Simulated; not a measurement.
# RbZn4As3, PBE: a self-consistent calculation at fixed positions

Program: an electronic-structure code (development build), plane waves with its own PAW datasets. The cell is strained, with displaced atoms. It was generated, and needn't be a real material.

## Input

Lengths are in Å, energies in eV and positions fractional. Keys for the starting density, mixing and convergence are left out.

```yaml
crystal:
  lattice:
    - [4.052205, -0.020549, 0.022173]
    - [-0.020549, 4.048021, -0.045512]
    - [0.055042, -0.112979, 10.360263]
  atoms:
    - { symbol: Rb, position: [0.00153, 0.996937, 0.497044] }
    - { symbol: Zn, position: [0.995358, 0.501326, 0.160487] }
    - { symbol: Zn, position: [0.495938, 0.998947, 0.158725] }
    - { symbol: Zn, position: [0.996233, 0.489542, 0.841042] }
    - { symbol: Zn, position: [0.510696, 0.996172, 0.838392] }
    - { symbol: As, position: [0.494013, 0.482564, 0.286299] }
    - { symbol: As, position: [0.512092, 0.505484, 0.7065] }
    - { symbol: As, position: [0.996384, 0.002685, 0.999919] }
kpoints:
  mp_grid: { grid: [5, 5, 2], shift: [0.0, 0.0, 0.5] }
magnetization:
  spin_polarized: false
scf:
  occupations: { method: gaussian, width: 0.2644 }
  lower_state_search: "off"
hamiltonian:
  pseudopotentials: { kind: paw }
  xc: pbe
basis:
  ecutwfc: 420
```

## Result

- Free energy: -31113.8064 eV per cell, -3889.2258 eV per atom (its zero depends on the PAW datasets)
- Energy extrapolated to zero smearing: -31113.7975 eV per cell
- Valence electrons: 102
- k-points at the start of the run: 25
- Spin: not polarised

Electrons near each atom are the smooth valence density's integral over a sphere (radii in Å: Rb 1.40, Zn 1.40, As 1.40). The spheres may overlap, only waves up to 11 Å⁻¹ are summed, and the values aren't ionic charges.

| Atom | Electrons |
|---|---|
| Rb 1 | 7.46 |
| Zn 2 | 11.39 |
| Zn 3 | 11.40 |
| Zn 4 | 11.35 |
| Zn 5 | 11.35 |
| As 6 | 14.29 |
| As 7 | 14.25 |
| As 8 | 14.31 |

Long-wave Fourier components of the smooth valence density, as its integral over the cell times exp(-iG·r), in electrons:

| h k l | d, Å | Re | Im |
|---|---|---|---|
| 0 0 1 | 10.358 | 23.8 | -0.25 |
| 0 0 2 | 5.179 | -20.9 | -0.85 |
| 1 0 0 | 4.052 | -6.36 | 1.59 |
| 0 1 0 | 4.047 | -6.32 | -1.25 |
| 0 1 -1 | 3.798 | 13.1 | -0.40 |
| 1 0 1 | 3.787 | 10.0 | 0.59 |
| 1 0 -1 | 3.760 | 13.9 | 0.70 |
| 0 1 1 | 3.742 | 10.7 | -0.12 |
| 0 0 3 | 3.453 | -14.7 | 0.53 |
| 0 1 -2 | 3.224 | 32.3 | -0.12 |
| 1 0 2 | 3.208 | 33.5 | 0.72 |
| 1 0 -2 | 3.175 | 33.4 | -1.70 |
| 0 1 2 | 3.155 | 34.1 | 1.54 |
| 1 -1 0 | 2.878 | 0.54 | -0.21 |

This state isn't known to be the ground state.
